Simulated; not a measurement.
# ErB2Ru3, a composed functional: a self-consistent calculation at fixed positions

Program: an electronic-structure code (development build), plane waves with its own PAW datasets. The cell is a known structure type with other elements put in, at an estimated volume. It was generated, and needn't be a real material.

## Input

Lengths are in Å, energies in eV and positions fractional. Keys for the starting density, mixing and convergence are left out.

```yaml
crystal:
  lattice:
    - [5.440137, 0.0, 0.0]
    - [-2.720069, 4.7113, 0.0]
    - [0.0, 0.0, 2.994898]
  atoms:
    - { symbol: Er, position: [0.0, 0.0, 0.0] }
    - { symbol: B, position: [0.3333, 0.6667, 0.0] }
    - { symbol: B, position: [0.6666, 0.3333, 0.0] }
    - { symbol: Ru, position: [0.5, 0.0, 0.5] }
    - { symbol: Ru, position: [0.5, 0.5, 0.5] }
    - { symbol: Ru, position: [0.0, 0.5, 0.5] }
kpoints:
  mp_grid: { grid: [2, 2, 4], shift: [0, 0, 0] }
magnetization:
  spin_polarized: false
scf:
  occupations: { method: fermi_dirac }
hamiltonian:
  pseudopotentials: { kind: paw }
  xc:
    exchange: hjs_pbesol
    correlation: pbesol
    exx: { coeff: 0.179, omega: 0.241 }
basis:
  ecutwfc: 420
```

## Result

The hybrid ran on the mesh above. Its free energy and density were then corrected to a 4×4×6 mesh, by adding the change that a PBEsol run showed between the two meshes.

- Free energy: -29790.6727 eV per cell, -4965.1121 eV per atom (its zero depends on the PAW datasets)
- Valence electrons: 76
- Spin: not polarised

Electrons near each atom are the smooth valence density's integral over a sphere (radii in Å: Er 1.40, B 1.15, Ru 1.40). The spheres may overlap, only waves up to 11 Å⁻¹ are summed, and the values aren't ionic charges.

| Atom | Electrons |
|---|---|
| Er 1 | 20.11 |
| B 2 | 3.22 |
| B 3 | 3.22 |
| Ru 4 | 15.60 |
| Ru 5 | 15.60 |
| Ru 6 | 15.60 |

Long-wave Fourier components of the smooth valence density, as its integral over the cell times exp(-iG·r), in electrons:

| h k l | d, Å | Re | Im |
|---|---|---|---|
| 0 1 0 | 4.711 | 3.08 | 0.00 |
| 1 0 0 | 4.711 | 3.08 | 0.00 |
| 1 -1 0 | 4.711 | 3.08 | 0.00 |
| 0 0 1 | 2.995 | -11.6 | 0.00 |
| 1 1 0 | 2.720 | 6.96 | 0.00 |
| 1 -2 0 | 2.720 | 6.96 | 0.00 |
| 2 -1 0 | 2.720 | 6.95 | 0.00 |
| 0 1 1 | 2.527 | 19.9 | 0.00 |
| 0 1 -1 | 2.527 | 19.9 | 0.00 |
| 1 0 1 | 2.527 | 19.9 | 0.00 |
| 1 0 -1 | 2.527 | 19.9 | 0.00 |
| 1 -1 1 | 2.527 | 19.9 | 0.00 |
| 1 -1 -1 | 2.527 | 19.9 | 0.00 |
| 0 2 0 | 2.356 | 33.2 | 0.00 |

A later search on this cell and these settings reached a lower state, so the state above isn't the ground state.
